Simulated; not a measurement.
# Mn4Tb2, HSE06: a self-consistent calculation at fixed positions

Program: an electronic-structure code (development build), plane waves with its own PAW datasets. The cell matches entry 1539314 of the Crystallography Open Database, at 0.994 times its volume per atom.

## Input

Lengths are in Å, energies in eV and positions fractional. Keys for the starting density, mixing and convergence are left out.

```yaml
crystal:
  lattice:
    - [0.0, 3.801813, 3.801813]
    - [3.801813, 0.0, 3.801813]
    - [3.801813, 3.801813, 0.0]
  atoms:
    - { symbol: Mn, position: [0.625, 0.625, 0.625], spin: 4.5 }
    - { symbol: Mn, position: [0.125, 0.625, 0.625], spin: 4.5 }
    - { symbol: Mn, position: [0.625, 0.625, 0.125], spin: 4.5 }
    - { symbol: Mn, position: [0.625, 0.125, 0.625], spin: 4.5 }
    - { symbol: Tb, position: [0.0, 0.0, 0.0], spin: 6.0 }
    - { symbol: Tb, position: [0.25, 0.25, 0.25], spin: 6.0 }
kpoints:
  mp_grid: { grid: [4, 4, 4], shift: [0, 0, 0] }
magnetization:
  spin_polarized: true
scf:
  occupations: { method: gaussian, width: 0.0176 }
hamiltonian:
  pseudopotentials: { kind: paw }
  xc: hse06
basis:
  ecutwfc: 420
```

## Result

- Free energy: -35482.3118 eV per cell, -5913.7186 eV per atom (its zero depends on the PAW datasets)
- Energy extrapolated to zero smearing: -35482.3117 eV per cell
- Valence electrons: 98
- k-points at the start of the run: 8
- Spin: collinear
- Total spin moment of the cell: about -0.4 μB

Electrons near each atom are the smooth valence density's integral over a sphere (radii in Å: Mn 1.40, Tb 1.40). The spheres may overlap, only waves up to 11 Å⁻¹ are summed, and the values aren't ionic charges. The spin moments are the program's own, from other spheres that don't overlap.

| Atom | Electrons | Spin moment, μB |
|---|---|---|
| Mn 1 | 14.34 | -4.05 |
| Mn 2 | 14.34 | -4.05 |
| Mn 3 | 14.35 | 3.98 |
| Mn 4 | 14.35 | 3.98 |
| Tb 5 | 16.86 | -6.22 |
| Tb 6 | 16.85 | 6.15 |

Long-wave Fourier components of the smooth valence density, as its integral over the cell times exp(-iG·r), in electrons:

| h k l | d, Å | Re | Im |
|---|---|---|---|
| 0 0 1 | 4.390 | -3.00 | 2.99 |
| 0 1 0 | 4.390 | -3.00 | 2.99 |
| 1 0 0 | 4.390 | -3.00 | 3.00 |
| 1 1 1 | 4.390 | -3.00 | -3.00 |
| 0 1 1 | 3.802 | 0.00 | 0.03 |
| 0 1 -1 | 2.688 | 20.9 | 0.00 |
| 1 0 -1 | 2.688 | 20.9 | 0.02 |
| 1 1 2 | 2.688 | 20.9 | -0.02 |
| 1 2 1 | 2.688 | 20.9 | -0.02 |
| 1 -1 0 | 2.688 | 20.9 | 0.02 |
| 2 1 1 | 2.688 | 20.9 | 0.00 |
| 0 1 2 | 2.293 | 20.9 | 20.9 |
| 0 2 1 | 2.293 | 20.9 | 20.9 |
| 1 0 2 | 2.293 | 21.0 | 20.9 |

This state isn't known to be the ground state. A hybrid can settle in a wrong state on a partly filled d or f shell, so these values are doubtful.
